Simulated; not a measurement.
# Na4Ag2As2, PBE: a self-consistent calculation at fixed positions

Program: an electronic-structure code (development build), plane waves with its own PAW datasets. The cell is strained, with displaced atoms. It was generated, and needn't be a real material.

## Input

Lengths are in Å, energies in eV and positions fractional. Keys for the starting density, mixing and convergence are left out.

```yaml
crystal:
  lattice:
    - [4.494111, 3.76044, 0.005126]
    - [4.296495, -3.524429, -0.093509]
    - [0.056207, -0.074914, -5.572576]
  atoms:
    - { symbol: Na, position: [0.699122, 0.966316, 0.712866] }
    - { symbol: Na, position: [0.312532, 0.023521, 0.234732] }
    - { symbol: Na, position: [0.948742, 0.692337, 0.274339] }
    - { symbol: Na, position: [0.045231, 0.308765, 0.77378] }
    - { symbol: Ag, position: [0.524308, 0.488661, 0.007113] }
    - { symbol: Ag, position: [0.500928, 0.510003, 0.529521] }
    - { symbol: As, position: [0.229952, 0.798093, 0.741457] }
    - { symbol: As, position: [0.775231, 0.226248, 0.254039] }
kpoints:
  mp_grid: { grid: [3, 4, 3], shift: [0.5, 0.0, 0.5] }
magnetization:
  spin_polarized: false
scf:
  occupations: { method: fermi_dirac }
  lower_state_search: "off"
hamiltonian:
  pseudopotentials: { kind: paw }
  xc: pbe
basis:
  ecutwfc: 420
```

## Result

- Free energy: -30841.6558 eV per cell, -3855.2070 eV per atom (its zero depends on the PAW datasets)
- Energy extrapolated to zero smearing: -30841.6556 eV per cell
- Valence electrons: 104
- k-points at the start of the run: 19
- Spin: not polarised

Electrons near each atom are the smooth valence density's integral over a sphere (radii in Å: Na 1.40, Ag 1.40, As 1.40). The spheres may overlap, only waves up to 11 Å⁻¹ are summed, and the values aren't ionic charges.

| Atom | Electrons |
|---|---|
| Na 1 | 8.29 |
| Na 2 | 8.27 |
| Na 3 | 8.28 |
| Na 4 | 8.28 |
| Ag 5 | 18.27 |
| Ag 6 | 18.23 |
| As 7 | 14.15 |
| As 8 | 14.23 |

Long-wave Fourier components of the smooth valence density, as the integral over the cell of the density times exp(-iG·r), in electrons:

| h k l | d, Å | Re | Im |
|---|---|---|---|
| 1 0 0 | 5.758 | -19.9 | 3.08 |
| 0 0 1 | 5.570 | -1.90 | 2.15 |
| 0 1 0 | 5.458 | -17.3 | -0.07 |
| 1 1 0 | 4.390 | 38.3 | -4.72 |
| 1 0 -1 | 4.019 | -14.4 | 1.44 |
| 1 0 1 | 3.987 | 14.4 | -2.25 |
| 0 1 1 | 3.966 | -13.7 | -5.42 |
| 0 1 -1 | 3.834 | 10.5 | -4.13 |
| 1 -1 0 | 3.637 | 3.46 | -3.50 |
| 1 1 1 | 3.484 | 0.82 | -1.67 |
| 1 1 -1 | 3.413 | -1.08 | -5.72 |
| 1 -1 -1 | 3.085 | 19.6 | -6.49 |
| 1 -1 1 | 3.007 | -18.3 | -0.70 |
| 2 0 0 | 2.879 | 6.05 | -2.09 |

This state isn't known to be the ground state.
